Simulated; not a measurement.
# SrHg, PBE: a self-consistent calculation at fixed positions

Program: an electronic-structure code (development build), plane waves with its own PAW datasets. The cell is a known structure type with other elements put in, at an estimated volume. It was generated, and needn't be a real material.

## Input

Lengths are in Å, energies in eV and positions fractional. Keys for the starting density, mixing and convergence are left out.

```yaml
crystal:
  lattice:
    - [3.787331, 0.0, 0.0]
    - [0.0, 3.787331, 0.0]
    - [0.0, 0.0, 3.787331]
  atoms:
    - { symbol: Sr, position: [0.5, 0.5, 0.5] }
    - { symbol: Hg, position: [0.0, 0.0, 0.0] }
kpoints:
  mp_grid: { grid: [5, 5, 5], shift: [0.5, 0.5, 0.5] }
magnetization:
  spin_polarized: false
scf:
  occupations: { method: methfessel_paxton, width: 0.0173 }
  lower_state_search: "off"
hamiltonian:
  pseudopotentials: { kind: paw }
  xc: pbe
basis:
  ecutwfc: 420
```

## Result

- Free energy: -17358.5001 eV per cell, -8679.2501 eV per atom (its zero depends on the PAW datasets)
- Energy extrapolated to zero smearing: -17358.5001 eV per cell
- Valence electrons: 30
- k-points at the start of the run: 10
- Spin: not polarised

Electrons near each atom are the smooth valence density's integral over a sphere (radii in Å: Sr 1.40, Hg 1.40). The spheres may overlap, only waves up to 11 Å⁻¹ are summed, and the values aren't ionic charges.

| Atom | Electrons |
|---|---|
| Sr 1 | 8.12 |
| Hg 2 | 18.66 |

Long-wave Fourier components of the smooth valence density, as its integral over the cell times exp(-iG·r), in electrons:

| h k l | d, Å | Re | Im |
|---|---|---|---|
| 0 0 1 | 3.787 | 8.88 | 0.00 |
| 0 1 0 | 3.787 | 8.88 | 0.00 |
| 1 0 0 | 3.787 | 8.88 | 0.00 |
| 0 1 1 | 2.678 | 15.2 | 0.00 |
| 0 1 -1 | 2.678 | 15.2 | 0.00 |
| 1 0 1 | 2.678 | 15.2 | 0.00 |
| 1 0 -1 | 2.678 | 15.2 | 0.00 |
| 1 1 0 | 2.678 | 15.2 | 0.00 |
| 1 -1 0 | 2.678 | 15.2 | 0.00 |
| 1 1 1 | 2.187 | 5.90 | 0.00 |
| 1 1 -1 | 2.187 | 5.90 | 0.00 |
| 1 -1 1 | 2.187 | 5.90 | 0.00 |
| 1 -1 -1 | 2.187 | 5.90 | 0.00 |
| 0 0 2 | 1.894 | 9.03 | 0.00 |

This state isn't known to be the ground state.
